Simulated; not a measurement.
# NaCrS2, r2SCAN: a self-consistent calculation at fixed positions

Program: an electronic-structure code (development build), plane waves with its own PAW datasets. The cell is a known structure type with other elements put in, then strained and with its atoms displaced. It was generated, and needn't be a real material.

## Input

Lengths are in Å, energies in eV and positions fractional. Keys for the starting density, mixing and convergence are left out.

```yaml
crystal:
  lattice:
    - [1.797657, 3.067804, 0.015913]
    - [-1.755263, 3.043328, -0.072534]
    - [0.145726, -2.096128, 6.329045]
  atoms:
    - { symbol: Na, position: [0.437249, 0.558824, 0.511672] }
    - { symbol: Cr, position: [0.04606, 0.970627, 0.018379] }
    - { symbol: S, position: [0.267427, 0.274987, 0.795965] }
    - { symbol: S, position: [0.711061, 0.759345, 0.200032] }
kpoints:
  mp_grid: { grid: [6, 6, 3], shift: [0.0, 0.5, 0.5] }
magnetization:
  spin_polarized: false
scf:
  occupations: { method: gaussian, width: 0.1795 }
  lower_state_search: "off"
hamiltonian:
  pseudopotentials: { kind: paw }
  xc: r2scan
basis:
  ecutwfc: 500
```

## Result

- Free energy: -6685.6099 eV per cell, -1671.4025 eV per atom (its zero depends on the PAW datasets)
- Energy extrapolated to zero smearing: -6685.5576 eV per cell
- Valence electrons: 35
- k-points at the start of the run: 54
- Spin: not polarised

Electrons near each atom are the smooth valence density's integral over a sphere (radii in Å: Na 1.40, Cr 1.40, S 1.32). The spheres may overlap, only waves up to 11 Å⁻¹ are summed, and the values aren't ionic charges.

| Atom | Electrons |
|---|---|
| Na 1 | 8.38 |
| Cr 2 | 13.51 |
| S 3 | 5.44 |
| S 4 | 5.53 |

Long-wave Fourier components of the smooth valence density, as the integral over the cell of the density times exp(-iG·r), in electrons:

| h k l | d, Å | Re | Im |
|---|---|---|---|
| 0 0 1 | 6.303 | 7.30 | -0.78 |
| 0 0 2 | 3.152 | 11.3 | -3.32 |
| 1 0 0 | 3.065 | 1.91 | -5.39 |
| 1 1 -1 | 3.025 | 2.36 | -0.53 |
| 0 1 0 | 2.986 | 2.74 | 4.17 |
| 0 1 -1 | 2.948 | 10.2 | 1.47 |
| 1 0 -1 | 2.907 | 9.88 | 1.08 |
| 1 1 0 | 2.891 | 10.8 | -0.61 |
| 1 0 1 | 2.627 | 17.3 | -1.09 |
| 1 1 -2 | 2.588 | 18.1 | 1.89 |
| 0 1 1 | 2.503 | 17.0 | -2.35 |
| 0 1 -2 | 2.438 | -0.34 | 4.86 |
| 1 1 1 | 2.354 | 0.12 | -1.37 |
| 1 0 -2 | 2.353 | 1.42 | -3.61 |

This state isn't known to be the ground state. Spin polarisation was switched off, and a magnetic state may lie much lower.
